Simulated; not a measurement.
# Au3LuB, HSE06: a self-consistent calculation at fixed positions

Program: an electronic-structure code (development build), plane waves with its own PAW datasets. The cell is a known structure type with other elements put in, at an estimated volume. It was generated, and needn't be a real material.

## Input

Lengths are in Å, energies in eV and positions fractional. Keys for the starting density, mixing and convergence are left out.

```yaml
crystal:
  lattice:
    - [4.38134, 0.0, 0.0]
    - [0.0, 4.38134, 0.0]
    - [0.0, 0.0, 4.38134]
  atoms:
    - { symbol: Au, position: [0.0, 0.5, 0.5] }
    - { symbol: Au, position: [0.5, 0.0, 0.5] }
    - { symbol: Au, position: [0.5, 0.5, 0.0] }
    - { symbol: Lu, position: [0.0, 0.0, 0.0] }
    - { symbol: B, position: [0.5, 0.5, 0.5] }
kpoints:
  mp_grid: { grid: [3, 3, 3], shift: [0, 0, 0] }
magnetization:
  spin_polarized: false
scf:
  occupations: { method: fermi_dirac }
hamiltonian:
  pseudopotentials: { kind: paw }
  xc: hse06
basis:
  ecutwfc: 420
```

## Result

The hybrid ran on the mesh above. Its free energy and density were then corrected to a 4×4×4 mesh, by adding the change that a PBE run showed between the two meshes.

- Free energy: -54345.5892 eV per cell, -10869.1178 eV per atom (its zero depends on the PAW datasets)
- Valence electrons: 85
- k-points at the start of the run: 4
- Spin: not polarised

Electrons near each atom are the smooth valence density's integral over a sphere (radii in Å: Au 1.40, Lu 1.40, B 1.15). The spheres may overlap, only waves up to 11 Å⁻¹ are summed, and the values aren't ionic charges.

| Atom | Electrons |
|---|---|
| Au 1 | 18.08 |
| Au 2 | 18.08 |
| Au 3 | 18.08 |
| Lu 4 | 22.70 |
| B 5 | 3.12 |

Long-wave Fourier components of the smooth valence density, as its integral over the cell times exp(-iG·r), in electrons:

| h k l | d, Å | Re | Im |
|---|---|---|---|
| 0 0 1 | 4.381 | 3.27 | 0.00 |
| 0 1 0 | 4.381 | 3.27 | 0.00 |
| 1 0 0 | 4.381 | 3.27 | 0.00 |
| 0 1 1 | 3.098 | 6.75 | 0.00 |
| 0 1 -1 | 3.098 | 6.75 | 0.00 |
| 1 0 1 | 3.098 | 6.75 | 0.00 |
| 1 0 -1 | 3.098 | 6.75 | 0.00 |
| 1 1 0 | 3.098 | 6.75 | 0.00 |
| 1 -1 0 | 3.098 | 6.75 | 0.00 |
| 1 1 1 | 2.530 | 43.8 | 0.00 |
| 1 1 -1 | 2.530 | 43.8 | 0.00 |
| 1 -1 1 | 2.530 | 43.8 | 0.00 |
| 1 -1 -1 | 2.530 | 43.8 | 0.00 |
| 0 0 2 | 2.191 | 38.7 | 0.00 |

This state isn't known to be the ground state.
